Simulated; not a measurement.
# ZnGeIn2, PBE with spin-orbit coupling: a self-consistent calculation at fixed positions

Program: an electronic-structure code (development build), plane waves with its own PAW datasets. The cell is a known structure type with other elements put in, at an estimated volume, with no exact symmetry. It was generated, and needn't be a real material.

## Input

Lengths are in Å, energies in eV and positions fractional. Keys for the starting density, mixing and convergence are left out.

```yaml
crystal:
  lattice:
    - [0.03869727, 3.46399669, 3.523449]
    - [3.5386787, -0.02799508, 3.59014135]
    - [3.4925875, 3.48459784, 0.01809612]
  atoms:
    - { symbol: Zn, position: [0.786699, 0.731636, 0.727836] }
    - { symbol: Ge, position: [0.509671, 0.468347, 0.459221] }
    - { symbol: In, position: [0.038278, 0.989932, 0.988347] }
    - { symbol: In, position: [0.239518, 0.226305, 0.264743] }
kpoints:
  mp_grid: { grid: [5, 5, 5], shift: [0.0, 0.0, 0.0] }
magnetization:
  noncollinear: true
  spin_orbit: true
scf:
  occupations: { method: fermi_dirac }
hamiltonian:
  pseudopotentials: { kind: paw_fr }
  xc: pbe
basis:
  ecutwfc: 420
```

## Result

- Free energy: -18812.6644 eV per cell, -4703.1661 eV per atom (its zero depends on the PAW datasets)
- Energy extrapolated to zero smearing: -18812.6174 eV per cell
- Valence electrons: 52
- k-points at the start of the run: 63
- Spin: spinor wavefunctions, with every site's spin moment under 0.01 μB

Electrons near each atom are the smooth valence density's integral over a sphere (radii in Å: Zn 1.40, Ge 1.40, In 1.40). The spheres may overlap, only waves up to 11 Å⁻¹ are summed, and the values aren't ionic charges.

| Atom | Electrons |
|---|---|
| Zn 1 | 11.05 |
| Ge 2 | 12.67 |
| In 3 | 11.46 |
| In 4 | 11.48 |

Long-wave Fourier components of the smooth valence density, as its integral over the cell times exp(-iG·r), in electrons:

| h k l | d, Å | Re | Im |
|---|---|---|---|
| 0 1 0 | 4.107 | -1.27 | -1.29 |
| 1 1 1 | 4.064 | -1.87 | -5.62 |
| 0 0 1 | 4.037 | -3.64 | -1.88 |
| 1 0 0 | 4.005 | 0.79 | -1.45 |
| 1 1 0 | 3.547 | 1.38 | -0.85 |
| 0 1 1 | 3.495 | 0.51 | 2.99 |
| 1 0 1 | 3.488 | 1.06 | 1.68 |
| 1 2 1 | 2.520 | 27.1 | 7.31 |
| 0 1 -1 | 2.504 | 28.5 | 0.77 |
| 1 -1 0 | 2.471 | 27.3 | -7.08 |
| 2 1 1 | 2.470 | 27.2 | 0.32 |
| 1 1 2 | 2.467 | 26.5 | 6.35 |
| 1 0 -1 | 2.460 | 26.9 | -6.26 |
| 1 2 0 | 2.156 | -3.93 | -5.01 |

This state isn't known to be the ground state.
